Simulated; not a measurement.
# TeClS3Co3, PBE: a self-consistent calculation at fixed positions

Program: an electronic-structure code (development build), plane waves with its own PAW datasets. The cell is a known structure type with other elements put in, at an estimated volume. It was generated, and needn't be a real material.

## Input

Lengths are in Å, energies in eV and positions fractional. Keys for the starting density, mixing and convergence are left out.

```yaml
crystal:
  lattice:
    - [3.657174, 2.111472, 3.445027]
    - [-3.657174, 2.111472, 3.445027]
    - [0.0, -4.222945, 3.445027]
  atoms:
    - { symbol: Te, position: [0.25, 0.25, 0.25] }
    - { symbol: Cl, position: [0.5705, 0.5705, 0.5705] }
    - { symbol: S, position: [0.97437, 0.46562, 0.97437] }
    - { symbol: S, position: [0.97437, 0.97437, 0.46562] }
    - { symbol: S, position: [0.46562, 0.97437, 0.97437] }
    - { symbol: Co, position: [0.76984, 0.19811, 0.76984] }
    - { symbol: Co, position: [0.76984, 0.76984, 0.19811] }
    - { symbol: Co, position: [0.19811, 0.76984, 0.76984] }
kpoints:
  mp_grid: { grid: [4, 4, 4], shift: [0.0, 0.0, 0.0] }
magnetization:
  spin_polarized: false
scf:
  occupations: { method: fermi_dirac }
  lower_state_search: "off"
hamiltonian:
  pseudopotentials: { kind: paw }
  xc: pbe
basis:
  ecutwfc: 420
```

## Result

- Free energy: -26143.2709 eV per cell, -3267.9089 eV per atom (its zero depends on the PAW datasets)
- Energy extrapolated to zero smearing: -26143.1017 eV per cell
- Valence electrons: 92
- k-points at the start of the run: 13
- Spin: not polarised

Electrons near each atom are the smooth valence density's integral over a sphere (radii in Å: Te 1.40, Cl 1.28, S 1.32, Co 1.39). The spheres may overlap, only waves up to 11 Å⁻¹ are summed, and the values aren't ionic charges.

| Atom | Electrons |
|---|---|
| Te 1 | 14.21 |
| Cl 2 | 6.24 |
| S 3 | 5.47 |
| S 4 | 5.47 |
| S 5 | 5.47 |
| Co 6 | 16.55 |
| Co 7 | 16.55 |
| Co 8 | 16.55 |

Long-wave Fourier components of the smooth valence density, as its integral over the cell times exp(-iG·r), in electrons:

| h k l | d, Å | Re | Im |
|---|---|---|---|
| 1 0 0 | 5.401 | 8.23 | 5.71 |
| 0 0 1 | 5.401 | 8.23 | 5.71 |
| 0 1 0 | 5.401 | 8.23 | 5.71 |
| 1 0 1 | 4.004 | 2.29 | 3.99 |
| 0 1 1 | 4.004 | 2.29 | 3.99 |
| 1 1 0 | 4.004 | 2.29 | 3.99 |
| 1 -1 0 | 3.657 | 0.80 | 0.00 |
| 1 0 -1 | 3.657 | 0.80 | 0.00 |
| 0 1 -1 | 3.657 | 0.80 | 0.00 |
| 1 1 1 | 3.445 | -12.2 | 49.5 |
| 1 -1 1 | 3.028 | -9.69 | -43.8 |
| 1 -1 -1 | 3.028 | -9.69 | 43.8 |
| 1 1 -1 | 3.028 | -9.69 | -43.8 |
| 2 0 0 | 2.700 | -33.1 | -1.44 |

This state isn't known to be the ground state.
